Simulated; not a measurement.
# Bi4P6, a composed functional: a self-consistent calculation at fixed positions

Program: an electronic-structure code (development build), plane waves with its own PAW datasets. The cell is a known structure type with other elements put in, then strained and with its atoms displaced. It was generated, and needn't be a real material.

## Input

Lengths are in Å, energies in eV and positions fractional. Keys for the starting density, mixing and convergence are left out.

```yaml
crystal:
  lattice:
    - [-4.735961, 0.043745, 4.466502]
    - [4.708751, -0.013567, 4.437753]
    - [-0.056707, 7.148458, 4.476108]
  atoms:
    - { symbol: Bi, position: [0.735136, 0.23655, 0.506469] }
    - { symbol: Bi, position: [0.243726, 0.757307, 0.495568] }
    - { symbol: P, position: [0.12234, 0.131342, 0.131978] }
    - { symbol: P, position: [0.274204, 0.24897, 0.86642] }
    - { symbol: P, position: [0.867075, 0.895293, 0.863593] }
    - { symbol: P, position: [0.710032, 0.728007, 0.152755] }
    - { symbol: P, position: [0.86368, 0.855072, 0.270908] }
    - { symbol: P, position: [0.131953, 0.115608, 0.720058] }
    - { symbol: Bi, position: [0.742067, 0.291139, 0.978271] }
    - { symbol: Bi, position: [0.269326, 0.721245, 0.014202] }
kpoints:
  mp_grid: { grid: [2, 2, 2], shift: [0, 0, 0] }
magnetization:
  spin_polarized: false
scf:
  occupations: { method: fermi_dirac, width: 0.0211 }
hamiltonian:
  pseudopotentials: { kind: paw }
  xc:
    exchange: pbe
    correlation: pbe
    exx: [{ coeff: 0.39, omega: 0.492 }, { coeff: 0.08 }]
basis:
  ecutwfc: 420
```

## Result

The hybrid ran on the mesh above. Its free energy and density were then corrected to a 3×3×3 mesh, by adding the change that a PBE run showed between the two meshes.

- Free energy: -54133.6296 eV per cell, -5413.3630 eV per atom (its zero depends on the PAW datasets)
- Valence electrons: 90
- k-points at the start of the run: 8
- Spin: not polarised

Electrons near each atom are the smooth valence density's integral over a sphere (radii in Å: Bi 1.40, P 1.39). The spheres may overlap, only waves up to 11 Å⁻¹ are summed, and the values aren't ionic charges.

| Atom | Electrons |
|---|---|
| Bi 1 | 12.53 |
| Bi 2 | 12.53 |
| P 3 | 5.14 |
| P 4 | 4.98 |
| P 5 | 5.19 |
| P 6 | 4.94 |
| P 7 | 5.01 |
| P 8 | 5.05 |
| Bi 9 | 12.57 |
| Bi 10 | 12.57 |

Long-wave Fourier components of the smooth valence density, as its integral over the cell times exp(-iG·r), in electrons:

| h k l | d, Å | Re | Im |
|---|---|---|---|
| 0 0 1 | 7.133 | 9.12 | 0.52 |
| 1 0 1 | 5.943 | 4.12 | 0.17 |
| 0 1 0 | 5.892 | 6.53 | 0.22 |
| 1 0 0 | 5.884 | 6.09 | 0.20 |
| 0 1 1 | 5.877 | 6.75 | 0.63 |
| 1 -1 0 | 4.722 | -23.7 | -1.00 |
| 1 1 1 | 4.452 | -3.37 | -2.10 |
| 1 -1 1 | 3.959 | 8.05 | 0.49 |
| 1 -1 -1 | 3.916 | 5.81 | 2.03 |
| 1 0 2 | 3.862 | -8.66 | -1.00 |
| 0 1 -1 | 3.836 | -11.6 | -1.03 |
| 0 1 2 | 3.823 | -3.25 | -0.69 |
| 1 0 -1 | 3.814 | -2.01 | -0.33 |
| 1 1 2 | 3.788 | 31.8 | 0.77 |

This state isn't known to be the ground state.
